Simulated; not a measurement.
# La2GeMgO6, PBE: a self-consistent calculation at fixed positions

Program: an electronic-structure code (development build), plane waves with its own PAW datasets. The cell is strained, with displaced atoms. It was generated, and needn't be a real material.

## Input

Lengths are in Å, energies in eV and positions fractional. Keys for the starting density, mixing and convergence are left out.

```yaml
crystal:
  lattice:
    - [2.705211, 1.575457, 4.384602]
    - [-2.744069, 1.574639, 4.408999]
    - [-0.020137, -3.156081, 4.398944]
  atoms:
    - { symbol: La, position: [0.743533, 0.744454, 0.769848] }
    - { symbol: Ge, position: [0.509821, 0.501115, 0.506871] }
    - { symbol: Mg, position: [0.013428, 0.979348, 0.000975] }
    - { symbol: O, position: [0.692544, 0.251205, 0.791762] }
    - { symbol: O, position: [0.805054, 0.691508, 0.242048] }
    - { symbol: O, position: [0.253561, 0.78463, 0.695698] }
    - { symbol: O, position: [0.206338, 0.327424, 0.739307] }
    - { symbol: O, position: [0.736734, 0.211068, 0.323405] }
    - { symbol: O, position: [0.317427, 0.740135, 0.205837] }
    - { symbol: La, position: [0.238331, 0.246138, 0.271831] }
kpoints:
  mp_grid: { grid: [4, 4, 4], shift: [0.0, 0.0, 0.5] }
magnetization:
  spin_polarized: false
scf:
  occupations: { method: fermi_dirac }
  lower_state_search: "off"
hamiltonian:
  pseudopotentials: { kind: paw }
  xc: pbe
basis:
  ecutwfc: 420
```

## Result

- Free energy: -22136.2376 eV per cell, -2213.6238 eV per atom (its zero depends on the PAW datasets)
- Energy extrapolated to zero smearing: -22136.2376 eV per cell
- Valence electrons: 82
- k-points at the start of the run: 32
- Spin: not polarised

Electrons near each atom are the smooth valence density's integral over a sphere (radii in Å: La 1.40, Ge 1.40, Mg 1.40, O 0.95). The spheres may overlap, only waves up to 11 Å⁻¹ are summed, and the values aren't ionic charges.

| Atom | Electrons |
|---|---|
| La 1 | 8.24 |
| Ge 2 | 15.05 |
| Mg 3 | 10.18 |
| O 4 | 5.79 |
| O 5 | 5.79 |
| O 6 | 5.81 |
| O 7 | 5.77 |
| O 8 | 5.76 |
| O 9 | 5.78 |
| La 10 | 8.20 |

Long-wave Fourier components of the smooth valence density, as its integral over the cell times exp(-iG·r), in electrons:

| h k l | d, Å | Re | Im |
|---|---|---|---|
| 0 1 0 | 4.456 | -5.56 | 1.42 |
| 0 0 1 | 4.455 | -4.54 | 0.72 |
| 1 0 0 | 4.435 | -4.23 | 0.01 |
| 1 1 1 | 4.397 | -6.39 | 1.58 |
| 0 1 1 | 3.855 | 16.2 | 2.41 |
| 1 1 0 | 3.843 | 16.5 | 0.01 |
| 1 0 1 | 3.826 | 16.3 | -0.81 |
| 1 0 -1 | 2.730 | 13.5 | 0.38 |
| 0 1 -1 | 2.729 | 13.3 | 3.61 |
| 1 -1 0 | 2.725 | 12.6 | -1.32 |
| 1 2 1 | 2.713 | 15.1 | 0.98 |
| 1 1 2 | 2.707 | 15.0 | -1.68 |
| 2 1 1 | 2.694 | 14.9 | -0.84 |
| 1 1 -1 | 2.328 | -1.21 | -0.14 |

This state isn't known to be the ground state.
